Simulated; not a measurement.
# Ga10Mn4, PBE: a self-consistent calculation at fixed positions

Program: an electronic-structure code (development build), plane waves with its own PAW datasets. The cell is strained, with displaced atoms. It was generated, and needn't be a real material.

## Input

Lengths are in Å, energies in eV and positions fractional. Keys for the starting density, mixing and convergence are left out.

```yaml
crystal:
  lattice:
    - [8.675808, 0.111383, -0.154572]
    - [0.111383, 8.73064, 0.075445]
    - [-0.047274, 0.023074, 2.712586]
  atoms:
    - { symbol: Ga, position: [0.497826, 0.01672, 0.014846] }
    - { symbol: Ga, position: [0.001512, 0.503979, 0.98684] }
    - { symbol: Ga, position: [0.211688, 0.071944, 0.951059] }
    - { symbol: Ga, position: [0.915533, 0.212309, 0.022226] }
    - { symbol: Ga, position: [0.786496, 0.957432, 0.995755] }
    - { symbol: Ga, position: [0.03436, 0.776146, 0.010939] }
    - { symbol: Ga, position: [0.70508, 0.45197, 0.03893] }
    - { symbol: Ga, position: [0.427704, 0.30539, 0.049573] }
    - { symbol: Ga, position: [0.287454, 0.538591, 0.035812] }
    - { symbol: Ga, position: [0.568215, 0.696585, 0.031048] }
    - { symbol: Mn, position: [0.679898, 0.178203, 0.455561] }
    - { symbol: Mn, position: [0.805659, 0.669626, 0.48133] }
    - { symbol: Mn, position: [0.308947, 0.830763, 0.518011] }
    - { symbol: Mn, position: [0.17945, 0.306197, 0.562078] }
kpoints:
  mp_grid: { grid: [2, 2, 7], shift: [0.5, 0.0, 0.0] }
magnetization:
  spin_polarized: false
scf:
  occupations: { method: cold, width: 0.028 }
  lower_state_search: "off"
hamiltonian:
  pseudopotentials: { kind: paw }
  xc: pbe
basis:
  ecutwfc: 420
```

## Result

- Free energy: -53423.7957 eV per cell, -3815.9854 eV per atom (its zero depends on the PAW datasets)
- Energy extrapolated to zero smearing: -53423.7954 eV per cell
- Valence electrons: 190
- k-points at the start of the run: 14
- Spin: not polarised

Electrons near each atom are the smooth valence density's integral over a sphere (radii in Å: Ga 1.40, Mn 1.40). The spheres may overlap, only waves up to 11 Å⁻¹ are summed, and the values aren't ionic charges.

| Atom | Electrons |
|---|---|
| Ga 1 | 12.35 |
| Ga 2 | 12.42 |
| Ga 3 | 12.32 |
| Ga 4 | 12.29 |
| Ga 5 | 12.29 |
| Ga 6 | 12.18 |
| Ga 7 | 12.34 |
| Ga 8 | 12.35 |
| Ga 9 | 12.24 |
| Ga 10 | 12.23 |
| Mn 11 | 14.87 |
| Mn 12 | 14.90 |
| Mn 13 | 14.42 |
| Mn 14 | 14.85 |

Long-wave Fourier components of the smooth valence density, as its integral over the cell times exp(-iG·r), in electrons:

| h k l | d, Å | Re | Im |
|---|---|---|---|
| 0 1 0 | 8.727 | -2.86 | -4.87 |
| 1 0 0 | 8.670 | -0.42 | 3.03 |
| 1 1 0 | 6.232 | -14.1 | 1.58 |
| 1 -1 0 | 6.072 | -6.67 | -2.72 |
| 0 2 0 | 4.364 | -11.4 | -7.59 |
| 2 0 0 | 4.335 | -22.3 | 1.34 |
| 1 2 0 | 3.939 | 15.6 | 0.13 |
| 2 1 0 | 3.923 | -11.1 | 6.00 |
| 1 -2 0 | 3.858 | -24.2 | 0.81 |
| 2 -1 0 | 3.843 | 6.61 | -2.26 |
| 2 2 0 | 3.116 | -17.1 | 1.92 |
| 2 -2 0 | 3.036 | -4.68 | -0.10 |
| 0 3 0 | 2.909 | -0.32 | -0.65 |
| 3 0 0 | 2.890 | 3.72 | 2.75 |

This state isn't known to be the ground state.
